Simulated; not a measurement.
# Ni4As4Se4, PBE: a self-consistent calculation at fixed positions

Program: an electronic-structure code (development build), plane waves with its own PAW datasets. The cell is strained, with displaced atoms. It was generated, and needn't be a real material.

## Input

Lengths are in Å, energies in eV and positions fractional. Keys for the starting density, mixing and convergence are left out.

```yaml
crystal:
  lattice:
    - [5.659019, -0.035008, 0.012111]
    - [-0.035008, 5.777798, -0.010902]
    - [0.012111, -0.010902, 5.947976]
  atoms:
    - { symbol: Ni, position: [0.007647, 0.996853, 0.995978] }
    - { symbol: Ni, position: [0.510521, 0.990961, 0.492174] }
    - { symbol: Ni, position: [0.50402, 0.503645, 0.002313] }
    - { symbol: Ni, position: [0.991171, 0.502045, 0.499841] }
    - { symbol: As, position: [0.620462, 0.61292, 0.625602] }
    - { symbol: As, position: [0.871953, 0.373743, 0.114009] }
    - { symbol: As, position: [0.12282, 0.878169, 0.378651] }
    - { symbol: As, position: [0.376496, 0.124045, 0.883577] }
    - { symbol: Se, position: [0.382746, 0.381684, 0.375627] }
    - { symbol: Se, position: [0.126225, 0.620927, 0.887769] }
    - { symbol: Se, position: [0.875098, 0.111053, 0.619647] }
    - { symbol: Se, position: [0.626001, 0.873606, 0.121925] }
kpoints:
  mp_grid: { grid: [3, 3, 3], shift: [0.5, 0.5, 0.0] }
magnetization:
  spin_polarized: false
scf:
  occupations: { method: fermi_dirac }
  lower_state_search: "off"
hamiltonian:
  pseudopotentials: { kind: paw }
  xc: pbe
basis:
  ecutwfc: 420
```

## Result

- Free energy: -64662.9000 eV per cell, -5388.5750 eV per atom (its zero depends on the PAW datasets)
- Energy extrapolated to zero smearing: -64662.8133 eV per cell
- Valence electrons: 196
- k-points at the start of the run: 14
- Spin: not polarised

Electrons near each atom are the smooth valence density's integral over a sphere (radii in Å: Ni 1.38, As 1.40, Se 1.40). The spheres may overlap, only waves up to 11 Å⁻¹ are summed, and the values aren't ionic charges.

| Atom | Electrons |
|---|---|
| Ni 1 | 18.03 |
| Ni 2 | 17.98 |
| Ni 3 | 18.09 |
| Ni 4 | 17.90 |
| As 5 | 14.16 |
| As 6 | 14.13 |
| As 7 | 14.11 |
| As 8 | 14.09 |
| Se 9 | 15.16 |
| Se 10 | 15.19 |
| Se 11 | 15.21 |
| Se 12 | 15.18 |

Long-wave Fourier components of the smooth valence density, as its integral over the cell times exp(-iG·r), in electrons:

| h k l | d, Å | Re | Im |
|---|---|---|---|
| 0 0 1 | 5.948 | 1.53 | -1.20 |
| 0 1 0 | 5.777 | -0.31 | 2.10 |
| 1 0 0 | 5.659 | -0.88 | 2.23 |
| 0 1 -1 | 4.152 | -1.25 | 1.23 |
| 0 1 1 | 4.137 | -0.50 | 0.79 |
| 1 0 1 | 4.108 | -0.01 | 0.56 |
| 1 0 -1 | 4.091 | 0.53 | -5.74 |
| 1 -1 0 | 4.068 | 1.63 | 1.17 |
| 1 1 0 | 4.018 | 2.39 | 1.17 |
| 1 -1 1 | 3.366 | 23.4 | -1.46 |
| 1 -1 -1 | 3.349 | 23.4 | -1.50 |
| 1 1 1 | 3.330 | 23.6 | 0.74 |
| 1 1 -1 | 3.329 | 22.9 | -3.21 |
| 0 0 2 | 2.974 | 59.9 | 1.58 |

This state isn't known to be the ground state.
